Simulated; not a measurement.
# HoSe, a composed functional: a self-consistent calculation at fixed positions

Program: an electronic-structure code (development build), plane waves with its own PAW datasets. The cell matches entry 9008648 of the Crystallography Open Database, at 1.016 times its volume per atom.

## Input

Lengths are in Å, energies in eV and positions fractional. Keys for the starting density, mixing and convergence are left out.

```yaml
crystal:
  lattice:
    - [0.0, 2.85457, 2.85457]
    - [2.85457, 0.0, 2.85457]
    - [2.85457, 2.85457, 0.0]
  atoms:
    - { symbol: Ho, position: [0.0, 0.0, 0.0], spin: 4.0 }
    - { symbol: Se, position: [0.5, 0.5, 0.5] }
kpoints:
  mp_grid: { grid: [3, 3, 3], shift: [0, 0, 0] }
magnetization:
  spin_polarized: true
scf:
  occupations: { method: fermi_dirac }
hamiltonian:
  pseudopotentials: { kind: paw }
  xc:
    exchange: pbe
    correlation: pbe
    exx: [{ coeff: 0.216, omega: 1.182 }, { coeff: 0.128 }]
basis:
  ecutwfc: 420
```

## Result

The hybrid ran on the mesh above. Its free energy and density were then corrected to a 6×6×6 mesh, by adding the change that a PBE run showed between the two meshes.

- Free energy: -16792.4542 eV per cell, -8396.2271 eV per atom (its zero depends on the PAW datasets)
- Valence electrons: 37
- Spin: collinear
- Total spin moment of the cell: about 3.3 μB

Electrons near each atom are the smooth valence density's integral over a sphere (radii in Å: Ho 1.40, Se 1.40). The spheres may overlap, only waves up to 11 Å⁻¹ are summed, and the values aren't ionic charges. The spin moments are the program's own, from other spheres that don't overlap.

| Atom | Electrons | Spin moment, μB |
|---|---|---|
| Ho 1 | 18.90 | 3.50 |
| Se 2 | 15.24 | -0.01 |

Long-wave Fourier components of the smooth valence density, as its integral over the cell times exp(-iG·r), in electrons:

| h k l | d, Å | Re | Im |
|---|---|---|---|
| 0 0 1 | 3.296 | 2.81 | 0.00 |
| 0 1 0 | 3.296 | 2.81 | 0.00 |
| 1 0 0 | 3.296 | 2.81 | 0.00 |
| 1 1 1 | 3.296 | 2.81 | 0.00 |
| 0 1 1 | 2.855 | 23.7 | 0.00 |
| 1 0 1 | 2.855 | 23.7 | 0.00 |
| 1 1 0 | 2.855 | 23.7 | 0.00 |
| 1 2 1 | 2.018 | 17.3 | 0.00 |
| 2 1 1 | 2.018 | 17.4 | 0.00 |
| 0 1 -1 | 2.018 | 17.4 | 0.00 |
| 1 0 -1 | 2.018 | 17.4 | 0.00 |
| 1 1 2 | 2.018 | 17.4 | 0.00 |
| 1 -1 0 | 2.018 | 17.4 | 0.00 |
| 0 1 2 | 1.721 | 1.12 | 0.00 |

This state isn't known to be the ground state. An open f shell has many self-consistent states, and a run often ends in a higher one.
